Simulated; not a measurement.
# MnPt3N2Bi2Ca6, PBE: a self-consistent calculation at fixed positions

Program: an electronic-structure code (development build), plane waves with its own PAW datasets. The cell is a stack of two films. It was generated, and needn't be a real material.

## Input

Lengths are in Å, energies in eV and positions fractional. Keys for the starting density, mixing and convergence are left out.

```yaml
crystal:
  lattice:
    - [4.474678, 0.020051, -0.000235]
    - [-0.020051, -4.44204, -0.004743]
    - [-0.000816, 0.016488, 15.457809]
  atoms:
    - { symbol: Mn, position: [0.730943, 0.280872, 0.05524], spin: 4.5 }
    - { symbol: Pt, position: [0.709657, 0.782323, 0.140161], spin: 0.0 }
    - { symbol: Pt, position: [0.187519, 0.240154, 0.148642], spin: 0.0 }
    - { symbol: Pt, position: [0.209384, 0.798848, 0.060999], spin: 0.0 }
    - { symbol: "N", position: [0.009929, 0.076005, 0.29561], spin: 0.0 }
    - { symbol: "N", position: [0.051919, 0.070874, 0.701587], spin: 0.0 }
    - { symbol: Bi, position: [0.514856, 0.669997, 0.517858], spin: 0.0 }
    - { symbol: Bi, position: [0.481101, 0.630286, 0.906384], spin: 0.0 }
    - { symbol: Ca, position: [0.533659, 0.110038, 0.297247], spin: 0.0 }
    - { symbol: Ca, position: [0.493588, 0.093087, 0.704797], spin: 0.0 }
    - { symbol: Ca, position: [0.005207, 0.634002, 0.304549], spin: 0.0 }
    - { symbol: Ca, position: [0.036962, 0.567047, 0.696178], spin: 0.0 }
    - { symbol: Ca, position: [0.999363, 0.064952, 0.503035], spin: 0.0 }
    - { symbol: Ca, position: [0.974419, 0.096432, 0.905517], spin: 0.0 }
kpoints:
  mp_grid: { grid: [4, 4, 2], shift: [0.0, 0.5, 0.0] }
magnetization:
  spin_polarized: true
scf:
  occupations: { method: fermi_dirac }
  lower_state_search: "off"
hamiltonian:
  pseudopotentials: { kind: paw }
  xc: pbe
basis:
  ecutwfc: 420
```

## Result

- Free energy: -77932.5768 eV per cell, -5566.6126 eV per atom (its zero depends on the PAW datasets)
- Energy extrapolated to zero smearing: -77932.4600 eV per cell
- Valence electrons: 169
- k-points at the start of the run: 16
- Spin: collinear
- Total spin moment of the cell: about 4.5 μB

Electrons near each atom are the smooth valence density's integral over a sphere (radii in Å: Mn 1.40, Pt 1.40, N 1.02, Bi 1.40, Ca 1.40). The spheres may overlap, only waves up to 11 Å⁻¹ are summed, and the values aren't ionic charges. The spin moments are the program's own, from other spheres that don't overlap.

| Atom | Electrons | Spin moment, μB |
|---|---|---|
| Mn 1 | 14.25 | 3.79 |
| Pt 2 | 17.07 | 0.17 |
| Pt 3 | 17.05 | 0.15 |
| Pt 4 | 17.19 | 0.06 |
| N 5 | 4.84 | 0.00 |
| N 6 | 4.85 | 0.00 |
| Bi 7 | 13.04 | 0.00 |
| Bi 8 | 13.00 | -0.01 |
| Ca 9 | 8.80 | 0.00 |
| Ca 10 | 8.89 | 0.00 |
| Ca 11 | 8.94 | 0.00 |
| Ca 12 | 8.74 | 0.00 |
| Ca 13 | 8.52 | 0.00 |
| Ca 14 | 8.56 | 0.02 |

Long-wave Fourier components of the smooth valence density, as its integral over the cell times exp(-iG·r), in electrons:

| h k l | d, Å | Re | Im |
|---|---|---|---|
| 0 0 1 | 15.458 | 33.0 | -24.0 |
| 0 0 2 | 7.729 | 8.52 | -35.3 |
| 0 0 3 | 5.153 | -5.17 | -13.5 |
| 1 0 0 | 4.474 | 5.30 | -2.25 |
| 0 1 0 | 4.442 | 13.8 | 7.42 |
| 1 0 -1 | 4.298 | -3.17 | 5.48 |
| 1 0 1 | 4.298 | 3.51 | -6.42 |
| 0 1 -1 | 4.272 | 0.75 | 4.71 |
| 0 1 1 | 4.267 | -1.75 | -7.08 |
| 1 0 -2 | 3.873 | -7.44 | 7.52 |
| 1 0 2 | 3.872 | -12.5 | -0.26 |
| 0 0 4 | 3.864 | -5.08 | -5.54 |
| 0 1 -2 | 3.855 | -4.83 | 16.9 |
| 0 1 2 | 3.848 | -6.83 | 8.31 |

This state isn't known to be the ground state.
